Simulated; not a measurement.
# Nd2Cr2P2, r2SCAN: a self-consistent calculation at fixed positions

Program: an electronic-structure code (development build), plane waves with its own PAW datasets. The cell is a known structure type with other elements put in, at an estimated volume. It was generated, and needn't be a real material.

## Input

Lengths are in Å, energies in eV and positions fractional. Keys for the starting density, mixing and convergence are left out.

```yaml
crystal:
  lattice:
    - [2.103692, 3.643699, 0.0]
    - [-2.103692, 3.643699, 0.0]
    - [0.0, 0.0, 7.65552]
  atoms:
    - { symbol: Nd, position: [0.0, 0.0, 0.5] }
    - { symbol: Nd, position: [0.0, 0.0, 0.0] }
    - { symbol: Cr, position: [0.6667, 0.6666, 0.75] }
    - { symbol: Cr, position: [0.3334, 0.3333, 0.25] }
    - { symbol: P, position: [0.3333, 0.3334, 0.75] }
    - { symbol: P, position: [0.6666, 0.6667, 0.25] }
kpoints:
  mp_grid: { grid: [5, 5, 3], shift: [0.0, 0.0, 0.5] }
magnetization:
  spin_polarized: false
scf:
  occupations: { method: fermi_dirac, width: 0.0297 }
  lower_state_search: standard
hamiltonian:
  pseudopotentials: { kind: paw }
  xc: r2scan
basis:
  ecutwfc: 500
```

## Result

- Free energy: -22970.9584 eV per cell, -3828.4931 eV per atom (its zero depends on the PAW datasets)
- Energy extrapolated to zero smearing: -22970.9169 eV per cell
- Valence electrons: 66
- k-points at the start of the run: 18
- Spin: not polarised

Electrons near each atom are the smooth valence density's integral over a sphere (radii in Å: Nd 1.40, Cr 1.40, P 1.39). The spheres may overlap, only waves up to 11 Å⁻¹ are summed, and the values aren't ionic charges.

| Atom | Electrons |
|---|---|
| Nd 1 | 11.59 |
| Nd 2 | 11.59 |
| Cr 3 | 13.45 |
| Cr 4 | 13.45 |
| P 5 | 4.72 |
| P 6 | 4.72 |

Long-wave Fourier components of the smooth valence density, as its integral over the cell times exp(-iG·r), in electrons:

| h k l | d, Å | Re | Im |
|---|---|---|---|
| 0 0 2 | 3.828 | -10.1 | 0.00 |
| 0 1 0 | 3.644 | 3.13 | 0.00 |
| 1 0 0 | 3.644 | 3.13 | 0.00 |
| 1 1 0 | 3.644 | 3.13 | 0.00 |
| 0 1 1 | 3.290 | -13.5 | -0.01 |
| 0 1 -1 | 3.290 | 13.5 | 0.01 |
| 1 0 1 | 3.290 | -13.5 | 0.01 |
| 1 0 -1 | 3.290 | 13.5 | -0.01 |
| 1 1 1 | 3.290 | 13.5 | 0.00 |
| 1 1 -1 | 3.290 | -13.5 | 0.00 |
| 0 1 2 | 2.639 | 20.7 | 0.00 |
| 0 1 -2 | 2.639 | 20.7 | 0.00 |
| 1 0 2 | 2.639 | 20.7 | 0.00 |
| 1 0 -2 | 2.639 | 20.7 | 0.00 |

This state isn't known to be the ground state.
